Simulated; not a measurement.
# Cd3Nb, r2SCAN0: a self-consistent calculation at fixed positions

Program: an electronic-structure code (development build), plane waves with its own PAW datasets. The cell is strained, with displaced atoms. It was generated, and needn't be a real material.

## Input

Lengths are in Å, energies in eV and positions fractional. Keys for the starting density, mixing and convergence are left out.

```yaml
crystal:
  lattice:
    - [4.290118, 0.00911, -0.023149]
    - [0.00911, 4.275045, -0.019559]
    - [-0.023149, -0.019559, 4.299982]
  atoms:
    - { symbol: Cd, position: [0.045389, 0.462447, 0.474894], spin: 0.0 }
    - { symbol: Cd, position: [0.386826, 0.031957, 0.461556], spin: 0.0 }
    - { symbol: Cd, position: [0.562495, 0.486831, 0.974813], spin: 0.0 }
    - { symbol: Nb, position: [0.99592, 0.030327, 0.986325], spin: 1.0 }
kpoints:
  mp_grid: { grid: [3, 3, 3], shift: [0, 0, 0] }
magnetization:
  spin_polarized: true
scf:
  occupations: { method: fermi_dirac }
hamiltonian:
  pseudopotentials: { kind: paw }
  xc: r2scan0
basis:
  ecutwfc: 500
```

## Result

The hybrid ran on the mesh above. Its free energy and density were then corrected to a 4×4×4 mesh, by adding the change that an r2SCAN run showed between the two meshes.

- Free energy: -29364.0199 eV per cell, -7341.0050 eV per atom (its zero depends on the PAW datasets)
- Valence electrons: 73
- k-points at the start of the run: 14
- Spin: collinear
- Total spin moment of the cell: about 0.4 μB

Electrons near each atom are the smooth valence density's integral over a sphere (radii in Å: Cd 1.40, Nb 1.40). The spheres may overlap, only waves up to 11 Å⁻¹ are summed, and the values aren't ionic charges. The spin moments are the program's own, from other spheres that don't overlap.

| Atom | Electrons | Spin moment, μB |
|---|---|---|
| Cd 1 | 19.08 | -0.01 |
| Cd 2 | 19.12 | 0.00 |
| Cd 3 | 18.92 | -0.01 |
| Nb 4 | 11.17 | 0.34 |

Long-wave Fourier components of the smooth valence density, as its integral over the cell times exp(-iG·r), in electrons:

| h k l | d, Å | Re | Im |
|---|---|---|---|
| 0 0 1 | 4.300 | -6.52 | -3.09 |
| 1 0 0 | 4.290 | -2.47 | -8.71 |
| 0 1 0 | 4.275 | -7.00 | -10.1 |
| 1 0 -1 | 3.053 | -5.02 | 18.7 |
| 0 1 -1 | 3.045 | -5.82 | 6.07 |
| 1 1 0 | 3.034 | -5.87 | -11.3 |
| 1 -1 0 | 3.022 | -1.47 | -8.71 |
| 1 0 1 | 3.021 | -12.1 | 16.6 |
| 0 1 1 | 3.018 | -7.56 | 0.68 |
| 1 1 -1 | 2.496 | 38.1 | -5.89 |
| 1 -1 -1 | 2.474 | 32.5 | -6.26 |
| 1 -1 1 | 2.471 | 31.3 | 4.35 |
| 1 1 1 | 2.463 | 36.4 | 6.94 |
| 0 0 2 | 2.150 | 32.1 | 11.6 |

This state isn't known to be the ground state.
